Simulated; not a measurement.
# La2K4V2O2, LDA: a self-consistent calculation at fixed positions

Program: an electronic-structure code (development build), plane waves with its own PAW datasets. The cell is disordered. It was generated, and needn't be a real material.

## Input

Lengths are in Å, energies in eV and positions fractional. Keys for the starting density, mixing and convergence are left out.

```yaml
crystal:
  lattice:
    - [6.689233, 0.486796, -0.093541]
    - [0.621286, 6.085337, -0.602737]
    - [0.169677, 0.223924, 6.068993]
  atoms:
    - { symbol: La, position: [0.373692, 0.764343, 0.310705] }
    - { symbol: La, position: [0.973805, 0.071423, 0.794805] }
    - { symbol: K, position: [0.884433, 0.765307, 0.193826] }
    - { symbol: K, position: [0.613431, 0.503965, 0.869804] }
    - { symbol: K, position: [0.985275, 0.253348, 0.30556] }
    - { symbol: K, position: [0.464907, 0.02992, 0.830975] }
    - { symbol: V, position: [0.53988, 0.271632, 0.270077] }
    - { symbol: V, position: [0.995154, 0.592696, 0.668366] }
    - { symbol: O, position: [0.316581, 0.152517, 0.47916] }
    - { symbol: O, position: [0.669638, 0.521549, 0.467302] }
kpoints:
  mp_grid: { grid: [3, 3, 3], shift: [0.5, 0.5, 0.0] }
magnetization:
  spin_polarized: false
scf:
  occupations: { method: fermi_dirac }
  lower_state_search: "off"
hamiltonian:
  pseudopotentials: { kind: paw }
  xc: lda
basis:
  ecutwfc: 420
```

## Result

- Free energy: -24959.8938 eV per cell, -2495.9894 eV per atom (its zero depends on the PAW datasets)
- Energy extrapolated to zero smearing: -24959.5857 eV per cell
- Valence electrons: 96
- k-points at the start of the run: 14
- Spin: not polarised

Electrons near each atom are the smooth valence density's integral over a sphere (radii in Å: La 1.40, K 1.40, V 1.40, O 0.95). The spheres may overlap, only waves up to 11 Å⁻¹ are summed, and the values aren't ionic charges.

| Atom | Electrons |
|---|---|
| La 1 | 8.26 |
| La 2 | 8.32 |
| K 3 | 7.98 |
| K 4 | 8.02 |
| K 5 | 8.04 |
| K 6 | 7.98 |
| V 7 | 11.89 |
| V 8 | 11.78 |
| O 9 | 5.51 |
| O 10 | 5.51 |

Long-wave Fourier components of the smooth valence density, as its integral over the cell times exp(-iG·r), in electrons:

| h k l | d, Å | Re | Im |
|---|---|---|---|
| 1 0 0 | 6.603 | -2.08 | 7.44 |
| 0 0 1 | 6.063 | -10.1 | -4.98 |
| 0 1 0 | 6.041 | -4.82 | -5.47 |
| 1 1 0 | 4.906 | -2.33 | -3.95 |
| 1 0 1 | 4.528 | -2.77 | 16.1 |
| 0 1 -1 | 4.420 | 12.8 | 2.74 |
| 1 0 -1 | 4.406 | -2.74 | -4.98 |
| 0 1 1 | 4.152 | 0.48 | 2.70 |
| 1 -1 0 | 4.112 | -0.34 | -21.5 |
| 1 1 -1 | 3.872 | 2.73 | 11.9 |
| 1 1 1 | 3.758 | 8.52 | -3.59 |
| 1 -1 1 | 3.502 | 3.98 | 1.13 |
| 1 -1 -1 | 3.313 | 1.99 | 8.17 |
| 2 0 0 | 3.301 | 26.8 | 5.28 |

This state isn't known to be the ground state.
